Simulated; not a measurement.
# O2S6Na6P2, r2SCAN: a self-consistent calculation at fixed positions

Program: an electronic-structure code (development build), plane waves with its own PAW datasets. The cell is strained, with displaced atoms. It was generated, and needn't be a real material.

## Input

Lengths are in Å, energies in eV and positions fractional. Keys for the starting density, mixing and convergence are left out.

```yaml
crystal:
  lattice:
    - [4.738892, 5.810609, -0.084002]
    - [4.676717, -5.759397, 0.013377]
    - [0.044053, 0.050032, -5.920436]
  atoms:
    - { symbol: O, position: [0.818466, 0.192157, 0.386934] }
    - { symbol: O, position: [0.194245, 0.788089, 0.883176] }
    - { symbol: S, position: [0.615303, 0.366759, 0.731667] }
    - { symbol: S, position: [0.387084, 0.644919, 0.213455] }
    - { symbol: Na, position: [0.294164, 0.091102, 0.749675] }
    - { symbol: Na, position: [0.694718, 0.90769, 0.246628] }
    - { symbol: Na, position: [0.908717, 0.686602, 0.732759] }
    - { symbol: Na, position: [0.088782, 0.317072, 0.24985] }
    - { symbol: S, position: [0.701666, 0.968914, 0.790324] }
    - { symbol: S, position: [0.309989, 0.045321, 0.278354] }
    - { symbol: S, position: [0.045095, 0.328796, 0.762609] }
    - { symbol: S, position: [0.965902, 0.681469, 0.26941] }
    - { symbol: P, position: [0.763741, 0.196421, 0.629147] }
    - { symbol: P, position: [0.208811, 0.808816, 0.140061] }
    - { symbol: Na, position: [0.369502, 0.624079, 0.702225] }
    - { symbol: Na, position: [0.630894, 0.36156, 0.1843] }
kpoints:
  mp_grid: { grid: [3, 3, 3], shift: [0.5, 0.0, 0.0] }
magnetization:
  spin_polarized: false
scf:
  occupations: { method: gaussian, width: 0.0398 }
  lower_state_search: "off"
hamiltonian:
  pseudopotentials: { kind: paw }
  xc: r2scan
basis:
  ecutwfc: 500
```

## Result

- Free energy: -17037.8265 eV per cell, -1064.8642 eV per atom (its zero depends on the PAW datasets)
- Energy extrapolated to zero smearing: -17037.8265 eV per cell
- Valence electrons: 112
- k-points at the start of the run: 14
- Spin: not polarised

Electrons near each atom are the smooth valence density's integral over a sphere (radii in Å: O 0.95, S 1.32, Na 1.40, P 1.39). The spheres may overlap, only waves up to 11 Å⁻¹ are summed, and the values aren't ionic charges.

| Atom | Electrons |
|---|---|
| O 1 | 5.96 |
| O 2 | 5.92 |
| S 3 | 5.65 |
| S 4 | 5.55 |
| Na 5 | 8.29 |
| Na 6 | 8.33 |
| Na 7 | 8.29 |
| Na 8 | 8.32 |
| S 9 | 5.65 |
| S 10 | 5.60 |
| S 11 | 5.35 |
| S 12 | 5.55 |
| P 13 | 7.09 |
| P 14 | 6.90 |
| Na 15 | 8.28 |
| Na 16 | 8.23 |

Long-wave Fourier components of the smooth valence density, as the integral over the cell of the density times exp(-iG·r), in electrons:

| h k l | d, Å | Re | Im |
|---|---|---|---|
| 1 0 0 | 7.340 | 2.38 | -0.42 |
| 0 1 0 | 7.264 | 1.01 | -0.27 |
| 0 0 1 | 5.919 | 0.60 | 0.32 |
| 1 -1 0 | 5.784 | -12.8 | 0.69 |
| 1 1 0 | 4.707 | 5.53 | 1.27 |
| 1 0 1 | 4.659 | 5.59 | -7.37 |
| 0 1 1 | 4.591 | -6.68 | 6.06 |
| 0 1 -1 | 4.587 | 6.06 | 9.09 |
| 1 0 -1 | 4.559 | -9.58 | -7.05 |
| 1 -1 1 | 4.172 | 9.21 | -6.28 |
| 1 -1 -1 | 4.103 | -10.7 | -7.93 |
| 1 1 1 | 3.711 | -0.18 | 1.20 |
| 2 0 0 | 3.670 | -16.0 | -0.92 |
| 1 1 -1 | 3.658 | 3.14 | -0.54 |

This state isn't known to be the ground state.
